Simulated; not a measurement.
# Si4O8, a composed functional: a self-consistent calculation at fixed positions

Program: an electronic-structure code (development build), plane waves with its own PAW datasets. The cell is a slab in vacuum. It was generated, and needn't be a real material.

## Input

Lengths are in Å, energies in eV and positions fractional. Keys for the starting density, mixing and convergence are left out.

```yaml
crystal:
  lattice:
    - [8.664711, 0.0, 0.0]
    - [-0.218533, 4.958736, 0.0]
    - [0.0, 0.0, 19.91984195]
  atoms:
    - { symbol: Si, position: [0.082205, 0.301233, 0.4479178] }
    - { symbol: Si, position: [0.41406, 0.177842, 0.49837713] }
    - { symbol: Si, position: [0.546587, 0.696577, 0.42671021] }
    - { symbol: Si, position: [0.88208, 0.787576, 0.47789536] }
    - { symbol: O, position: [0.472579, 0.223318, 0.57328979] }
    - { symbol: O, position: [0.510088, 0.39466, 0.45178214] }
    - { symbol: O, position: [0.729065, 0.750267, 0.43124406] }
    - { symbol: O, position: [0.012456, 0.595285, 0.45384852] }
    - { symbol: O, position: [0.840974, 0.725804, 0.55373206] }
    - { symbol: O, position: [0.456148, 0.895626, 0.47405725] }
    - { symbol: O, position: [0.23364, 0.243932, 0.49346842] }
    - { symbol: O, position: [0.947251, 0.092432, 0.47350498] }
kpoints:
  mp_grid: { grid: [2, 4, 1], shift: [0.5, 0.0, 0.0] }
magnetization:
  spin_polarized: false
scf:
  occupations: { method: fermi_dirac }
  lower_state_search: "off"
hamiltonian:
  pseudopotentials: { kind: paw }
  xc:
    exchange: { pbe: { weight: 1.0, kappa: 1.193, mu: 0.1563 } }
    correlation: pbesol
efield:
  axis: 3
  dipole_correction: true
basis:
  ecutwfc: 420
```

## Result

- Free energy: -7030.7642 eV per cell, -585.8970 eV per atom (its zero depends on the PAW datasets)
- Energy extrapolated to zero smearing: -7030.6835 eV per cell
- Valence electrons: 64
- k-points at the start of the run: 4
- Spin: not polarised

Electrons near each atom are the smooth valence density's integral over a sphere (radii in Å: Si 1.40, O 0.95). The spheres may overlap, only waves up to 11 Å⁻¹ are summed, and the values aren't ionic charges.

| Atom | Electrons |
|---|---|
| Si 1 | 6.10 |
| Si 2 | 7.85 |
| Si 3 | 6.39 |
| Si 4 | 7.76 |
| O 5 | 5.59 |
| O 6 | 5.96 |
| O 7 | 5.97 |
| O 8 | 5.98 |
| O 9 | 5.62 |
| O 10 | 6.01 |
| O 11 | 5.92 |
| O 12 | 5.96 |

Long-wave Fourier components of the smooth valence density, as its integral over the cell times exp(-iG·r), in electrons:

| h k l | d, Å | Re | Im |
|---|---|---|---|
| 0 0 1 | 19.920 | -60.3 | -6.79 |
| 0 0 2 | 9.960 | 50.1 | 12.4 |
| 1 0 0 | 8.656 | -3.59 | 4.19 |
| 1 0 1 | 7.939 | 4.08 | -4.41 |
| 1 0 -1 | 7.939 | 1.69 | -2.39 |
| 0 0 3 | 6.640 | -36.0 | -16.2 |
| 1 0 2 | 6.534 | -2.97 | 3.05 |
| 1 0 -2 | 6.534 | 0.91 | -0.57 |
| 1 0 3 | 5.269 | 0.66 | -0.41 |
| 1 0 -3 | 5.269 | -3.22 | 3.96 |
| 0 0 4 | 4.980 | 20.9 | 18.1 |
| 0 1 0 | 4.959 | 0.37 | 0.25 |
| 0 1 1 | 4.812 | 2.40 | 1.79 |
| 0 1 -1 | 4.812 | -3.79 | -1.58 |

This state isn't known to be the ground state.
